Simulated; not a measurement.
# O3VLa, RPBE +U: a self-consistent calculation at fixed positions

Program: an electronic-structure code (development build), plane waves with its own PAW datasets. The cell is a crystal's, with a point defect. It was generated, and needn't be a real material.

## Input

Lengths are in Å, energies in eV and positions fractional. Keys for the starting density, mixing and convergence are left out.

```yaml
crystal:
  lattice:
    - [4.126042, -0.082993, 0.002384]
    - [-0.082993, 3.802816, -0.013133]
    - [0.002384, -0.013133, 3.855999]
  atoms:
    - { symbol: O, position: [0.506073, 0.503006, 0.9866] }
    - { symbol: O, position: [0.01464, 0.503666, 0.498039] }
    - { symbol: V, position: [0.505485, 0.008965, 0.49645] }
    - { symbol: La, position: [0.001503, 0.028323, 0.995628] }
    - { symbol: O, position: [0.513951, 0.495146, 0.504156] }
kpoints:
  mp_grid: { grid: [5, 5, 5], shift: [0.0, 0.5, 0.5] }
magnetization:
  spin_polarized: false
scf:
  occupations: { method: fermi_dirac }
  lower_state_search: "off"
hamiltonian:
  pseudopotentials: { kind: paw }
  xc: rpbe
  hubbard:
    projectors: all-electron-ortho-atomic
    sites: [{ species: V, l: d, u_eff: 1.82 }]
basis:
  ecutwfc: 420
```

## Result

- Free energy: -10877.5360 eV per cell, -2175.5072 eV per atom (its zero depends on the PAW datasets)
- Energy extrapolated to zero smearing: -10877.4805 eV per cell
- Valence electrons: 42
- k-points at the start of the run: 63
- Spin: not polarised

Electrons near each atom are the smooth valence density's integral over a sphere (radii in Å: O 0.95, V 1.40, La 1.40). The spheres may overlap, only waves up to 11 Å⁻¹ are summed, and the values aren't ionic charges.

| Atom | Electrons |
|---|---|
| O 1 | 5.49 |
| O 2 | 5.50 |
| V 3 | 12.68 |
| La 4 | 8.40 |
| O 5 | 5.63 |

Eigenvalues of the Hubbard occupation matrices (for one spin):

- V 3 3d: 0.17 0.18 0.29 0.39 0.80

Long-wave Fourier components of the smooth valence density, as the integral over the cell of the density times exp(-iG·r), in electrons:

| h k l | d, Å | Re | Im |
|---|---|---|---|
| 1 0 0 | 4.123 | -8.76 | 0.45 |
| 0 0 1 | 3.856 | -8.88 | 0.41 |
| 0 1 0 | 3.800 | 0.33 | -1.52 |
| 1 -1 0 | 2.855 | -0.26 | 0.15 |
| 1 0 1 | 2.818 | 7.18 | -0.35 |
| 1 0 -1 | 2.815 | 7.21 | 0.10 |
| 1 1 0 | 2.738 | -0.41 | 0.11 |
| 0 1 -1 | 2.716 | -0.38 | 0.44 |
| 0 1 1 | 2.697 | -0.41 | -0.49 |
| 1 -1 1 | 2.301 | 12.5 | 1.26 |
| 1 -1 -1 | 2.288 | 12.4 | 0.00 |
| 1 1 -1 | 2.237 | 11.9 | -1.99 |
| 1 1 1 | 2.228 | 11.9 | -0.77 |
| 2 0 0 | 2.062 | 16.5 | -1.78 |

This state isn't known to be the ground state.
